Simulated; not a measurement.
# CdTa, PBE: a self-consistent calculation at fixed positions

Program: an electronic-structure code (development build), plane waves with its own PAW datasets. The cell is a known structure type with other elements put in, at an estimated volume. It was generated, and needn't be a real material.

## Input

Lengths are in Å, energies in eV and positions fractional. Keys for the starting density, mixing and convergence are left out.

```yaml
crystal:
  lattice:
    - [0.0, 2.58888, 2.58888]
    - [2.58888, 0.0, 2.58888]
    - [2.58888, 2.58888, 0.0]
  atoms:
    - { symbol: Cd, position: [0.0, 0.0, 0.0] }
    - { symbol: Ta, position: [0.5, 0.5, 0.5] }
kpoints:
  mp_grid: { grid: [6, 6, 6], shift: [0.0, 0.0, 0.0] }
magnetization:
  spin_polarized: false
scf:
  occupations: { method: fermi_dirac, width: 0.0853 }
  lower_state_search: "off"
hamiltonian:
  pseudopotentials: { kind: paw }
  xc: pbe
basis:
  ecutwfc: 420
```

## Result

- Free energy: -18183.3113 eV per cell, -9091.6556 eV per atom (its zero depends on the PAW datasets)
- Energy extrapolated to zero smearing: -18183.2947 eV per cell
- Valence electrons: 33
- k-points at the start of the run: 16
- Spin: not polarised

Electrons near each atom are the smooth valence density's integral over a sphere (radii in Å: Cd 1.40, Ta 1.40). The spheres may overlap, only waves up to 11 Å⁻¹ are summed, and the values aren't ionic charges.

| Atom | Electrons |
|---|---|
| Cd 1 | 19.57 |
| Ta 2 | 11.33 |

Long-wave Fourier components of the smooth valence density, as its integral over the cell times exp(-iG·r), in electrons:

| h k l | d, Å | Re | Im |
|---|---|---|---|
| 0 0 1 | 2.989 | 6.91 | 0.00 |
| 0 1 0 | 2.989 | 6.91 | 0.00 |
| 1 0 0 | 2.989 | 6.91 | 0.00 |
| 1 1 1 | 2.989 | 6.91 | 0.00 |
| 0 1 1 | 2.589 | 17.3 | 0.00 |
| 1 0 1 | 2.589 | 17.3 | 0.00 |
| 1 1 0 | 2.589 | 17.3 | 0.00 |
| 0 1 -1 | 1.831 | 11.0 | 0.00 |
| 1 0 -1 | 1.831 | 11.0 | 0.00 |
| 1 1 2 | 1.831 | 11.0 | 0.00 |
| 1 -1 0 | 1.831 | 11.0 | 0.00 |
| 1 2 1 | 1.831 | 11.0 | 0.00 |
| 2 1 1 | 1.831 | 11.0 | 0.00 |
| 0 1 2 | 1.561 | 4.40 | 0.00 |

This state isn't known to be the ground state.
